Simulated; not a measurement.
# Se4Nb2Na2, PBE: a self-consistent calculation at fixed positions

Program: an electronic-structure code (development build), plane waves with its own PAW datasets. The cell is strained, with displaced atoms. It was generated, and needn't be a real material.

## Input

Lengths are in Å, energies in eV and positions fractional. Keys for the starting density, mixing and convergence are left out.

```yaml
crystal:
  lattice:
    - [1.746868, 3.048172, 0.00118]
    - [-1.752646, 3.051508, -0.00076]
    - [0.008578, 0.001071, 15.442753]
  atoms:
    - { symbol: Se, position: [0.370774, 0.330123, 0.141301] }
    - { symbol: Se, position: [0.692366, 0.710284, 0.643199] }
    - { symbol: Se, position: [0.359798, 0.31609, 0.353044] }
    - { symbol: Se, position: [0.671872, 0.653569, 0.848867] }
    - { symbol: Nb, position: [0.985491, 0.006617, 0.248067] }
    - { symbol: Nb, position: [0.994122, 0.997987, 0.754428] }
    - { symbol: Na, position: [0.073091, 0.910281, 0.989897] }
    - { symbol: Na, position: [0.960848, 0.015769, 0.512619] }
kpoints:
  mp_grid: { grid: [6, 6, 2], shift: [0.0, 0.0, 0.5] }
magnetization:
  spin_polarized: false
scf:
  occupations: { method: fermi_dirac }
  lower_state_search: "off"
hamiltonian:
  pseudopotentials: { kind: paw }
  xc: pbe
basis:
  ecutwfc: 420
```

## Result

- Free energy: -33960.9728 eV per cell, -4245.1216 eV per atom (its zero depends on the PAW datasets)
- Energy extrapolated to zero smearing: -33960.9602 eV per cell
- Valence electrons: 108
- k-points at the start of the run: 36
- Spin: not polarised

Electrons near each atom are the smooth valence density's integral over a sphere (radii in Å: Se 1.40, Nb 1.40, Na 1.40). The spheres may overlap, only waves up to 11 Å⁻¹ are summed, and the values aren't ionic charges.

| Atom | Electrons |
|---|---|
| Se 1 | 15.22 |
| Se 2 | 15.23 |
| Se 3 | 15.22 |
| Se 4 | 15.40 |
| Nb 5 | 11.43 |
| Nb 6 | 11.52 |
| Na 7 | 8.28 |
| Na 8 | 8.31 |

Long-wave Fourier components of the smooth valence density, as its integral over the cell times exp(-iG·r), in electrons:

| h k l | d, Å | Re | Im |
|---|---|---|---|
| 0 0 1 | 15.443 | 0.33 | 1.60 |
| 0 0 2 | 7.721 | -22.0 | -0.57 |
| 0 0 3 | 5.148 | -1.26 | 1.85 |
| 0 0 4 | 3.861 | -12.6 | -4.69 |
| 0 0 5 | 3.088 | 2.41 | 4.41 |
| 1 1 0 | 3.050 | 4.71 | 6.57 |
| 0 1 0 | 3.038 | 7.33 | 2.75 |
| 1 0 0 | 3.033 | 2.52 | 3.08 |
| 1 1 1 | 2.992 | 32.3 | -4.97 |
| 1 1 -1 | 2.992 | -24.6 | 2.27 |
| 0 1 -1 | 2.981 | 28.0 | 1.53 |
| 0 1 1 | 2.980 | -34.6 | 4.19 |
| 1 0 1 | 2.977 | -29.4 | -0.13 |
| 1 0 -1 | 2.975 | 26.7 | -10.3 |

This state isn't known to be the ground state.
